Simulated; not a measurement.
# Sb2Mn6Cl2, a composed functional: a self-consistent calculation at fixed positions

Program: an electronic-structure code (development build), plane waves with its own PAW datasets. The cell is a known structure type with other elements put in, then strained and with its atoms displaced. It was generated, and needn't be a real material.

## Input

Lengths are in Å, energies in eV and positions fractional. Keys for the starting density, mixing and convergence are left out.

```yaml
crystal:
  lattice:
    - [-0.008265, 6.069772, 0.030512]
    - [6.054578, -0.008265, -0.038555]
    - [3.052066, 3.007875, -4.577945]
  atoms:
    - { symbol: Sb, position: [0.736117, 0.242315, 0.530282] }
    - { symbol: Sb, position: [0.260572, 0.758114, 0.472134] }
    - { symbol: Mn, position: [0.685103, 0.179684, 0.02575] }
    - { symbol: Mn, position: [0.213028, 0.343852, 0.959822] }
    - { symbol: Mn, position: [0.274277, 0.801737, 0.010592] }
    - { symbol: Mn, position: [0.810419, 0.712348, 0.986019] }
    - { symbol: Cl, position: [0.980952, 0.004942, 0.992891] }
    - { symbol: Cl, position: [0.520007, 0.525474, 0.994992] }
    - { symbol: Mn, position: [0.241978, 0.274389, 0.508942] }
    - { symbol: Mn, position: [0.740128, 0.731264, 0.514308] }
kpoints:
  mp_grid: { grid: [4, 4, 4], shift: [0.0, 0.5, 0.5] }
magnetization:
  spin_polarized: false
scf:
  occupations: { method: methfessel_paxton, width: 0.0248 }
  lower_state_search: "off"
hamiltonian:
  pseudopotentials: { kind: paw }
  xc: { exchange: { rpw86: 0.19, slater: 0.81 }, correlation: lyp }
basis:
  ecutwfc: 420
```

## Result

- Free energy: -37731.8477 eV per cell, -3773.1848 eV per atom (its zero depends on the PAW datasets)
- Energy extrapolated to zero smearing: -37731.8479 eV per cell
- Valence electrons: 134
- k-points at the start of the run: 32
- Spin: not polarised

Electrons near each atom are the smooth valence density's integral over a sphere (radii in Å: Sb 1.40, Mn 1.40, Cl 1.28). The spheres may overlap, only waves up to 11 Å⁻¹ are summed, and the values aren't ionic charges.

| Atom | Electrons |
|---|---|
| Sb 1 | 13.03 |
| Sb 2 | 13.13 |
| Mn 3 | 14.79 |
| Mn 4 | 14.39 |
| Mn 5 | 14.62 |
| Mn 6 | 14.94 |
| Cl 7 | 6.93 |
| Cl 8 | 6.80 |
| Mn 9 | 14.45 |
| Mn 10 | 14.44 |

Long-wave Fourier components of the smooth valence density, as its integral over the cell times exp(-iG·r), in electrons:

| h k l | d, Å | Re | Im |
|---|---|---|---|
| 1 0 0 | 5.081 | -1.33 | -0.21 |
| 0 1 1 | 5.078 | 6.47 | 0.02 |
| 1 0 1 | 5.034 | 0.95 | 2.27 |
| 0 1 0 | 5.019 | -2.83 | 3.18 |
| 0 0 1 | 4.574 | 11.9 | 3.83 |
| 1 -1 0 | 4.292 | 5.40 | 2.65 |
| 1 1 1 | 4.281 | 6.90 | 2.00 |
| 1 -1 -1 | 3.155 | 0.21 | -7.57 |
| 1 1 2 | 3.128 | 0.35 | -0.65 |
| 1 1 0 | 3.122 | -0.11 | 7.08 |
| 1 -1 1 | 3.105 | -2.93 | 5.99 |
| 2 0 1 | 3.035 | 11.1 | -1.66 |
| 0 2 1 | 3.027 | 13.6 | -0.70 |
| 0 1 2 | 2.737 | -6.26 | -0.83 |

This state isn't known to be the ground state.
